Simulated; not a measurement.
# Fe2In4S8, PBE: a self-consistent calculation at fixed positions

Program: an electronic-structure code (development build), plane waves with its own PAW datasets. The cell matches entry 9012326 of the Crystallography Open Database, at 0.976 times its volume per atom.

## Input

Lengths are in Å, energies in eV and positions fractional. Keys for the starting density, mixing and convergence are left out.

```yaml
crystal:
  lattice:
    - [0.0, 5.255853, 5.255853]
    - [5.255853, 0.0, 5.255853]
    - [5.255853, 5.255853, 0.0]
  atoms:
    - { symbol: Fe, position: [0.0, 0.0, 0.0] }
    - { symbol: Fe, position: [0.25, 0.25, 0.25] }
    - { symbol: In, position: [0.625, 0.625, 0.625] }
    - { symbol: In, position: [0.125, 0.625, 0.625] }
    - { symbol: In, position: [0.625, 0.625, 0.125] }
    - { symbol: In, position: [0.625, 0.125, 0.625] }
    - { symbol: S, position: [0.384, 0.384, 0.384] }
    - { symbol: S, position: [0.402, 0.866, 0.866] }
    - { symbol: S, position: [0.384, 0.384, 0.848] }
    - { symbol: S, position: [0.866, 0.402, 0.866] }
    - { symbol: S, position: [0.848, 0.384, 0.384] }
    - { symbol: S, position: [0.866, 0.866, 0.866] }
    - { symbol: S, position: [0.384, 0.848, 0.384] }
    - { symbol: S, position: [0.866, 0.866, 0.402] }
kpoints:
  mp_grid: { grid: [3, 3, 3], shift: [0.0, 0.0, 0.0] }
magnetization:
  spin_polarized: false
scf:
  occupations: { method: fermi_dirac }
  lower_state_search: "off"
hamiltonian:
  pseudopotentials: { kind: paw }
  xc: pbe
basis:
  ecutwfc: 420
```

## Result

- Free energy: -38570.7420 eV per cell, -2755.0530 eV per atom (its zero depends on the PAW datasets)
- Energy extrapolated to zero smearing: -38570.4223 eV per cell
- Valence electrons: 132
- k-points at the start of the run: 4
- Spin: not polarised

Electrons near each atom are the smooth valence density's integral over a sphere (radii in Å: Fe 1.40, In 1.40, S 1.32). The spheres may overlap, only waves up to 11 Å⁻¹ are summed, and the values aren't ionic charges.

| Atom | Electrons |
|---|---|
| Fe 1 | 15.25 |
| Fe 2 | 15.25 |
| In 3 | 11.62 |
| In 4 | 11.62 |
| In 5 | 11.62 |
| In 6 | 11.62 |
| S 7 | 5.41 |
| S 8 | 5.41 |
| S 9 | 5.41 |
| S 10 | 5.41 |
| S 11 | 5.41 |
| S 12 | 5.41 |
| S 13 | 5.41 |
| S 14 | 5.41 |

Long-wave Fourier components of the smooth valence density, as its integral over the cell times exp(-iG·r), in electrons:

| h k l | d, Å | Re | Im |
|---|---|---|---|
| 0 1 0 | 6.069 | -3.43 | 3.43 |
| 1 0 0 | 6.069 | -3.43 | 3.43 |
| 0 0 1 | 6.069 | -3.43 | 3.43 |
| 1 1 1 | 6.069 | -3.43 | -3.43 |
| 1 2 1 | 3.716 | 25.5 | 0.00 |
| 1 -1 0 | 3.716 | 25.5 | 0.00 |
| 2 1 1 | 3.716 | 25.5 | 0.00 |
| 0 1 -1 | 3.716 | 25.5 | 0.00 |
| 1 0 -1 | 3.716 | 25.5 | 0.00 |
| 1 1 2 | 3.716 | 25.5 | 0.00 |
| 0 2 1 | 3.169 | 22.4 | 22.4 |
| 1 -1 1 | 3.169 | 22.4 | -22.4 |
| 1 -1 -1 | 3.169 | 22.4 | 22.4 |
| 2 0 1 | 3.169 | 22.4 | 22.4 |

This state isn't known to be the ground state.
